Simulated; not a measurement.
# K2AlS5, HSE06: a self-consistent calculation at fixed positions

Program: an electronic-structure code (development build), plane waves with its own PAW datasets. The cell is a known structure type with other elements put in, at an estimated volume. It was generated, and needn't be a real material.

## Input

Lengths are in Å, energies in eV and positions fractional. Keys for the starting density, mixing and convergence are left out.

```yaml
crystal:
  lattice:
    - [6.6126, 0.0, 0.0]
    - [0.0, 6.6126, 0.0]
    - [0.0, 0.0, 4.100588]
  atoms:
    - { symbol: K, position: [0.0, 0.5, 0.5] }
    - { symbol: K, position: [0.5, 0.0, 0.5] }
    - { symbol: Al, position: [0.0, 0.0, 0.0] }
    - { symbol: S, position: [0.0, 0.0, 0.5] }
    - { symbol: S, position: [0.219, 0.219, 0.0] }
    - { symbol: S, position: [0.781, 0.219, 0.0] }
    - { symbol: S, position: [0.781, 0.781, 0.0] }
    - { symbol: S, position: [0.219, 0.781, 0.0] }
kpoints:
  mp_grid: { grid: [2, 2, 3], shift: [0, 0, 0] }
magnetization:
  spin_polarized: false
scf:
  occupations: { method: gaussian, width: 0.0229 }
hamiltonian:
  pseudopotentials: { kind: paw }
  xc: hse06
basis:
  ecutwfc: 420
```

## Result

The hybrid ran on the mesh above. Its free energy and density were then corrected to a 3×3×5 mesh, by adding the change that a PBE run showed between the two meshes.

- Free energy: -8125.7336 eV per cell, -1015.7167 eV per atom (its zero depends on the PAW datasets)
- Valence electrons: 51
- k-points at the start of the run: 6
- Spin: not polarised

Electrons near each atom are the smooth valence density's integral over a sphere (radii in Å: K 1.40, Al 1.40, S 1.32). The spheres may overlap, only waves up to 11 Å⁻¹ are summed, and the values aren't ionic charges.

| Atom | Electrons |
|---|---|
| K 1 | 7.90 |
| K 2 | 7.90 |
| Al 3 | 4.73 |
| S 4 | 5.46 |
| S 5 | 5.33 |
| S 6 | 5.33 |
| S 7 | 5.33 |
| S 8 | 5.33 |

Long-wave Fourier components of the smooth valence density, as its integral over the cell times exp(-iG·r), in electrons:

| h k l | d, Å | Re | Im |
|---|---|---|---|
| 0 1 0 | 6.613 | 11.1 | 0.00 |
| 1 0 0 | 6.613 | 11.1 | 0.00 |
| 1 1 0 | 4.676 | -7.08 | 0.00 |
| 1 -1 0 | 4.676 | -7.08 | 0.00 |
| 0 0 1 | 4.101 | 0.55 | 0.00 |
| 0 1 1 | 3.485 | 0.30 | 0.00 |
| 0 1 -1 | 3.485 | 0.30 | 0.00 |
| 1 0 1 | 3.485 | 0.30 | 0.00 |
| 1 0 -1 | 3.485 | 0.30 | 0.00 |
| 0 2 0 | 3.306 | 3.50 | 0.00 |
| 2 0 0 | 3.306 | 3.50 | 0.00 |
| 1 1 1 | 3.083 | 8.83 | 0.00 |
| 1 1 -1 | 3.083 | 8.83 | 0.00 |
| 1 -1 1 | 3.083 | 8.83 | 0.00 |

This state isn't known to be the ground state.
